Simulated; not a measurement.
# Pb2CoTePt6, PBE: a self-consistent calculation at fixed positions

Program: an electronic-structure code (development build), plane waves with its own PAW datasets. The cell is disordered. It was generated, and needn't be a real material.

## Input

Lengths are in Å, energies in eV and positions fractional. Keys for the starting density, mixing and convergence are left out.

```yaml
crystal:
  lattice:
    - [5.084209, -0.408965, 0.18561]
    - [0.402117, 5.849099, -0.380897]
    - [0.517958, -0.055183, 5.789808]
  atoms:
    - { symbol: Pb, position: [0.468725, 0.985684, 0.858919] }
    - { symbol: Pb, position: [0.485177, 0.567999, 0.471807] }
    - { symbol: Co, position: [0.682496, 0.606073, 0.042387] }
    - { symbol: Te, position: [0.260208, 0.403577, 0.864701] }
    - { symbol: Pt, position: [0.943024, 0.323796, 0.237168] }
    - { symbol: Pt, position: [0.10566, 0.743622, 0.265304] }
    - { symbol: Pt, position: [0.210086, 0.112997, 0.511053] }
    - { symbol: Pt, position: [0.03315, 0.770624, 0.748885] }
    - { symbol: Pt, position: [0.662115, 0.962619, 0.315185] }
    - { symbol: Pt, position: [0.784714, 0.319502, 0.698966] }
kpoints:
  mp_grid: { grid: [4, 3, 3], shift: [0.5, 0.5, 0.0] }
magnetization:
  spin_polarized: false
scf:
  occupations: { method: fermi_dirac }
  lower_state_search: "off"
hamiltonian:
  pseudopotentials: { kind: paw }
  xc: pbe
basis:
  ecutwfc: 420
```

## Result

- Free energy: -111052.2315 eV per cell, -11105.2231 eV per atom (its zero depends on the PAW datasets)
- Energy extrapolated to zero smearing: -111052.0923 eV per cell
- Valence electrons: 169
- k-points at the start of the run: 18
- Spin: not polarised

Electrons near each atom are the smooth valence density's integral over a sphere (radii in Å: Pb 1.40, Co 1.39, Te 1.40, Pt 1.40). The spheres may overlap, only waves up to 11 Å⁻¹ are summed, and the values aren't ionic charges.

| Atom | Electrons |
|---|---|
| Pb 1 | 12.27 |
| Pb 2 | 12.39 |
| Co 3 | 16.87 |
| Te 4 | 14.48 |
| Pt 5 | 17.20 |
| Pt 6 | 17.12 |
| Pt 7 | 17.35 |
| Pt 8 | 17.12 |
| Pt 9 | 17.15 |
| Pt 10 | 17.24 |

Long-wave Fourier components of the smooth valence density, as its integral over the cell times exp(-iG·r), in electrons:

| h k l | d, Å | Re | Im |
|---|---|---|---|
| 0 1 0 | 5.862 | -7.49 | 4.19 |
| 0 0 1 | 5.754 | -7.10 | -1.03 |
| 1 0 0 | 5.063 | 10.9 | 3.67 |
| 0 1 -1 | 4.250 | -27.3 | 13.7 |
| 1 0 1 | 4.062 | 7.31 | 5.09 |
| 0 1 1 | 3.976 | -6.06 | 6.13 |
| 1 -1 0 | 3.842 | -7.05 | -6.15 |
| 1 1 0 | 3.821 | -3.34 | -10.1 |
| 1 0 -1 | 3.585 | -14.9 | 14.4 |
| 1 -1 1 | 3.422 | 17.0 | 2.01 |
| 1 1 1 | 3.261 | -20.6 | 5.92 |
| 1 1 -1 | 3.111 | -7.02 | -2.27 |
| 1 -1 -1 | 3.009 | -17.0 | -2.84 |
| 0 2 0 | 2.931 | -4.88 | 5.05 |

This state isn't known to be the ground state.
